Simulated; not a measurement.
# Os2Th, a composed functional: a self-consistent calculation at fixed positions

Program: an electronic-structure code (development build), plane waves with its own PAW datasets. The cell is a known structure type with other elements put in, at an estimated volume. It was generated, and needn't be a real material.

## Input

Lengths are in Å, energies in eV and positions fractional. Keys for the starting density, mixing and convergence are left out.

```yaml
crystal:
  lattice:
    - [0.0, 4.14652, 0.0]
    - [4.14652, 0.0, 0.0]
    - [2.07326, 2.07326, -5.041955]
  atoms:
    - { symbol: Os, position: [0.75, 0.25, 0.5] }
    - { symbol: Os, position: [0.25, 0.75, 0.5] }
    - { symbol: Th, position: [0.0, 0.0, 0.0] }
kpoints:
  mp_grid: { grid: [3, 3, 2], shift: [0, 0, 0] }
magnetization:
  spin_polarized: false
scf:
  occupations: { method: fermi_dirac }
hamiltonian:
  pseudopotentials: { kind: paw }
  xc: { exchange: pbe, correlation: pbe, exx: { coeff: 0.18 } }
basis:
  ecutwfc: 420
```

## Result

The hybrid ran on the mesh above. Its free energy and density were then corrected to a 5×5×4 mesh, by adding the change that a PBE run showed between the two meshes.

- Free energy: -35996.0561 eV per cell, -11998.6854 eV per atom (its zero depends on the PAW datasets)
- Valence electrons: 44
- k-points at the start of the run: 8
- Spin: not polarised

Electrons near each atom are the smooth valence density's integral over a sphere (radii in Å: Os 1.40, Th 1.40). The spheres may overlap, only waves up to 11 Å⁻¹ are summed, and the values aren't ionic charges.

| Atom | Electrons |
|---|---|
| Os 1 | 14.46 |
| Os 2 | 14.46 |
| Th 3 | 8.37 |

Long-wave Fourier components of the smooth valence density, as its integral over the cell times exp(-iG·r), in electrons:

| h k l | d, Å | Re | Im |
|---|---|---|---|
| 0 0 1 | 5.042 | -18.3 | 0.00 |
| 0 1 0 | 3.835 | 5.66 | 0.00 |
| 0 1 1 | 3.835 | 5.66 | 0.00 |
| 1 0 0 | 3.835 | 5.66 | 0.00 |
| 1 0 1 | 3.835 | 5.66 | 0.00 |
| 1 1 1 | 2.932 | -14.0 | 0.00 |
| 1 -1 0 | 2.932 | -13.9 | 0.00 |
| 0 1 2 | 2.611 | 2.67 | 0.00 |
| 0 1 -1 | 2.611 | 2.67 | 0.00 |
| 1 0 2 | 2.611 | 2.67 | 0.00 |
| 1 0 -1 | 2.611 | 2.67 | 0.00 |
| 1 1 0 | 2.535 | 17.3 | 0.00 |
| 1 1 2 | 2.535 | 17.3 | 0.00 |
| 1 -1 1 | 2.535 | 17.3 | 0.00 |

This state isn't known to be the ground state.
